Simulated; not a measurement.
# Au2Yb2, PBEsol: a self-consistent calculation at fixed positions

Program: an electronic-structure code (development build), plane waves with its own PAW datasets. The cell matches entry 2310080 of the Crystallography Open Database, at 1.026 times its volume per atom.

## Input

Lengths are in Å, energies in eV and positions fractional. Keys for the starting density, mixing and convergence are left out.

```yaml
crystal:
  lattice:
    - [3.59369784, 3.59369784, 0.0]
    - [0.0, 3.59369784, 3.59369784]
    - [3.59369784, 0.0, 3.59369784]
  atoms:
    - { symbol: Au, position: [0.0, 0.0, 0.0] }
    - { symbol: Au, position: [0.5, 0.5, 0.5] }
    - { symbol: Yb, position: [0.25, 0.25, 0.25], spin: 1, spin_axis: [-0.91669, 0.17844, -0.35753] }
    - { symbol: Yb, position: [0.75, 0.75, 0.75], spin: 1, spin_axis: [-0.82053, 0.08798, -0.5648] }
kpoints:
  mp_grid: { grid: [4, 4, 4], shift: [0.0, 0.0, 0.0] }
magnetization:
  noncollinear: true
  spin_orbit: false
scf:
  occupations: { method: fermi_dirac }
hamiltonian:
  pseudopotentials: { kind: paw }
  xc: pbesol
basis:
  ecutwfc: 420
```

## Result

- Free energy: -53370.5923 eV per cell, -13342.6481 eV per atom (its zero depends on the PAW datasets)
- Energy extrapolated to zero smearing: -53370.4723 eV per cell
- Valence electrons: 86
- k-points at the start of the run: 8
- Spin: spinor wavefunctions, with every site's spin moment under 0.01 μB

Electrons near each atom are the smooth valence density's integral over a sphere (radii in Å: Au 1.40, Yb 1.40). The spheres may overlap, only waves up to 11 Å⁻¹ are summed, and the values aren't ionic charges.

| Atom | Electrons |
|---|---|
| Au 1 | 17.86 |
| Au 2 | 17.86 |
| Yb 3 | 22.04 |
| Yb 4 | 22.04 |

Long-wave Fourier components of the smooth valence density, as its integral over the cell times exp(-iG·r), in electrons:

| h k l | d, Å | Re | Im |
|---|---|---|---|
| 0 1 1 | 3.594 | -9.17 | 0.00 |
| 1 0 1 | 3.594 | -9.17 | 0.00 |
| 1 1 0 | 3.594 | -9.17 | 0.00 |
| 0 1 -1 | 2.541 | 49.2 | 0.00 |
| 1 0 -1 | 2.541 | 49.2 | 0.00 |
| 1 1 2 | 2.541 | 49.2 | 0.00 |
| 1 2 1 | 2.541 | 49.2 | 0.00 |
| 1 -1 0 | 2.541 | 49.2 | 0.00 |
| 2 1 1 | 2.541 | 49.2 | 0.00 |
| 0 0 2 | 2.075 | -10.1 | 0.00 |
| 0 2 0 | 2.075 | -10.1 | 0.00 |
| 2 0 0 | 2.075 | -10.1 | 0.00 |
| 2 2 2 | 2.075 | -10.1 | 0.00 |
| 0 2 2 | 1.797 | 32.5 | 0.00 |

This state isn't known to be the ground state.
